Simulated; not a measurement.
# O4I2Bi2Ba2, PBE: a self-consistent calculation at fixed positions

Program: an electronic-structure code (development build), plane waves with its own PAW datasets. The cell is strained, with displaced atoms. It was generated, and needn't be a real material.

## Input

Lengths are in Å, energies in eV and positions fractional. Keys for the starting density, mixing and convergence are left out.

```yaml
crystal:
  lattice:
    - [6.043342, 0.08625, 0.035959]
    - [2.921705, -7.048541, 0.073084]
    - [-0.034604, 0.045752, -5.877452]
  atoms:
    - { symbol: O, position: [0.209741, 0.98845, 0.974192] }
    - { symbol: O, position: [0.736816, 0.996738, 0.465286] }
    - { symbol: O, position: [0.75998, 0.98612, 0.05601] }
    - { symbol: O, position: [0.252579, 0.019149, 0.490945] }
    - { symbol: I, position: [0.785464, 0.474691, 0.747091] }
    - { symbol: I, position: [0.228168, 0.501734, 0.250461] }
    - { symbol: Bi, position: [0.098709, 0.848051, 0.724453] }
    - { symbol: Bi, position: [0.952275, 0.102411, 0.262604] }
    - { symbol: Ba, position: [0.403679, 0.199464, 0.729098] }
    - { symbol: Ba, position: [0.619834, 0.767075, 0.251605] }
kpoints:
  mp_grid: { grid: [3, 3, 3], shift: [0.0, 0.5, 0.5] }
magnetization:
  spin_polarized: false
scf:
  occupations: { method: fermi_dirac }
hamiltonian:
  pseudopotentials: { kind: paw }
  xc: pbe
basis:
  ecutwfc: 420
```

## Result

- Free energy: -53993.9051 eV per cell, -5399.3905 eV per atom (its zero depends on the PAW datasets)
- Energy extrapolated to zero smearing: -53993.9051 eV per cell
- Valence electrons: 108
- k-points at the start of the run: 14
- Spin: not polarised

Electrons near each atom are the smooth valence density's integral over a sphere (radii in Å: O 0.95, I 1.40, Bi 1.40, Ba 1.40). The spheres may overlap, only waves up to 11 Å⁻¹ are summed, and the values aren't ionic charges.

| Atom | Electrons |
|---|---|
| O 1 | 5.67 |
| O 2 | 5.64 |
| O 3 | 5.64 |
| O 4 | 5.67 |
| I 5 | 15.14 |
| I 6 | 15.15 |
| Bi 7 | 12.70 |
| Bi 8 | 12.96 |
| Ba 9 | 7.43 |
| Ba 10 | 7.44 |

Long-wave Fourier components of the smooth valence density, as the integral over the cell of the density times exp(-iG·r), in electrons:

| h k l | d, Å | Re | Im |
|---|---|---|---|
| 0 1 0 | 7.089 | 13.8 | 1.18 |
| 0 0 1 | 5.877 | -4.47 | -2.87 |
| 1 0 0 | 5.616 | 16.7 | -2.54 |
| 1 1 0 | 5.501 | 9.14 | -0.16 |
| 0 1 -1 | 4.560 | -0.55 | 4.73 |
| 0 1 1 | 4.489 | -3.18 | -2.34 |
| 1 0 -1 | 4.070 | 6.44 | 1.66 |
| 1 1 -1 | 4.051 | -14.0 | -1.30 |
| 1 0 1 | 4.050 | -5.30 | 0.22 |
| 1 1 1 | 3.982 | 16.1 | 0.67 |
| 1 -1 0 | 3.775 | 5.46 | -1.70 |
| 1 2 0 | 3.672 | 11.5 | 2.28 |
| 0 2 0 | 3.544 | 33.5 | 2.00 |
| 1 -1 1 | 3.183 | 46.1 | -7.26 |

This state isn't known to be the ground state.
